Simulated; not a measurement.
# SeLu, a composed functional: a self-consistent calculation at fixed positions

Program: an electronic-structure code (development build), plane waves with its own PAW datasets. The cell is a known structure type with other elements put in, then strained and with its atoms displaced. It was generated, and needn't be a real material.

## Input

Lengths are in Å, energies in eV and positions fractional. Keys for the starting density, mixing and convergence are left out.

```yaml
crystal:
  lattice:
    - [-0.013856, 2.783721, 2.739137]
    - [2.798932, -0.134668, 2.859949]
    - [2.705235, 2.810836, -0.040971]
  atoms:
    - { symbol: Se, position: [0.431638, 0.48366, 0.560822] }
    - { symbol: Lu, position: [0.002426, 0.968105, 0.052668] }
kpoints:
  mp_grid: { grid: [6, 5, 6], shift: [0.0, 0.0, 0.0] }
magnetization:
  spin_polarized: false
scf:
  occupations: { method: fermi_dirac }
  lower_state_search: "off"
hamiltonian:
  pseudopotentials: { kind: paw }
  xc: { exchange: { b88: 0.6, pbe: 0.4 }, correlation: pbe }
basis:
  ecutwfc: 420
```

## Result

- Free energy: -20231.9384 eV per cell, -10115.9692 eV per atom (its zero depends on the PAW datasets)
- Energy extrapolated to zero smearing: -20231.9244 eV per cell
- Valence electrons: 41
- k-points at the start of the run: 92
- Spin: not polarised

Electrons near each atom are the smooth valence density's integral over a sphere (radii in Å: Se 1.40, Lu 1.40). The spheres may overlap, only waves up to 11 Å⁻¹ are summed, and the values aren't ionic charges.

| Atom | Electrons |
|---|---|
| Se 1 | 15.29 |
| Lu 2 | 22.97 |

Long-wave Fourier components of the smooth valence density, as its integral over the cell times exp(-iG·r), in electrons:

| h k l | d, Å | Re | Im |
|---|---|---|---|
| 0 1 0 | 3.382 | 6.29 | 2.46 |
| 0 0 1 | 3.234 | 6.32 | -1.55 |
| 1 0 0 | 3.196 | 7.48 | -5.04 |
| 1 1 1 | 3.177 | 6.35 | -4.30 |
| 1 0 1 | 2.860 | 26.3 | -5.18 |
| 1 1 0 | 2.816 | 25.2 | 8.33 |
| 0 1 1 | 2.757 | 26.0 | -4.95 |
| 0 1 -1 | 2.065 | 18.3 | 10.3 |
| 1 -1 0 | 2.022 | 19.9 | -0.18 |
| 1 2 1 | 1.997 | 20.0 | 2.63 |
| 2 1 1 | 1.952 | 18.4 | 2.21 |
| 1 1 2 | 1.949 | 18.2 | -7.35 |
| 1 0 -1 | 1.944 | 16.8 | 9.27 |
| 1 -1 1 | 1.767 | 2.57 | -5.27 |

This state isn't known to be the ground state.
